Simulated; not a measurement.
# SiAl, a composed functional: a self-consistent calculation at fixed positions

Program: an electronic-structure code (development build), plane waves with its own PAW datasets. The cell is a known structure type with other elements put in, then strained and with its atoms displaced. It was generated, and needn't be a real material.

## Input

Lengths are in Å, energies in eV and positions fractional. Keys for the starting density, mixing and convergence are left out.

```yaml
crystal:
  lattice:
    - [3.140102, -0.019381, -0.014645]
    - [-0.019381, 3.054289, -0.010262]
    - [-0.014645, -0.010262, 3.104783]
  atoms:
    - { symbol: Si, position: [0.91865, 0.041216, 0.999094] }
    - { symbol: Al, position: [0.392373, 0.524668, 0.563917] }
kpoints:
  mp_grid: { grid: [4, 4, 4], shift: [0, 0, 0] }
magnetization:
  spin_polarized: false
scf:
  occupations: { method: methfessel_paxton, width: 0.0915 }
hamiltonian:
  pseudopotentials: { kind: paw }
  xc: { preset: r2scan0, exx: 0.096 }
basis:
  ecutwfc: 500
```

## Result

The hybrid ran on the mesh above. Its free energy and density were then corrected to a 6×6×6 mesh, by adding the change that an r2SCAN run showed between the two meshes.

- Free energy: -1178.4673 eV per cell, -589.2337 eV per atom (its zero depends on the PAW datasets)
- Valence electrons: 7
- k-points at the start of the run: 36
- Spin: not polarised

Electrons near each atom are the smooth valence density's integral over a sphere (radii in Å: Si 1.40, Al 1.40). The spheres may overlap, only waves up to 11 Å⁻¹ are summed, and the values aren't ionic charges.

| Atom | Electrons |
|---|---|
| Si 1 | 3.40 |
| Al 2 | 2.29 |

Long-wave Fourier components of the smooth valence density, as its integral over the cell times exp(-iG·r), in electrons:

| h k l | d, Å | Re | Im |
|---|---|---|---|
| 1 0 0 | 3.140 | 0.59 | 0.20 |
| 0 0 1 | 3.105 | 0.63 | 0.27 |
| 0 1 0 | 3.054 | 0.56 | -0.22 |
| 1 0 -1 | 2.218 | 0.12 | 0.01 |
| 1 -1 0 | 2.203 | 0.07 | 0.06 |
| 1 0 1 | 2.197 | 0.06 | 0.06 |
| 0 1 -1 | 2.185 | 0.05 | -0.06 |
| 1 1 0 | 2.176 | 0.04 | -0.02 |
| 0 1 1 | 2.170 | 0.05 | 0.02 |
| 1 -1 -1 | 1.798 | -0.03 | 0.07 |
| 1 -1 1 | 1.795 | 0.06 | -0.02 |
| 1 1 -1 | 1.791 | -0.03 | 0.10 |
| 1 1 1 | 1.772 | 0.03 | -0.02 |
| 2 0 0 | 1.570 | -0.13 | -0.30 |

This state isn't known to be the ground state.
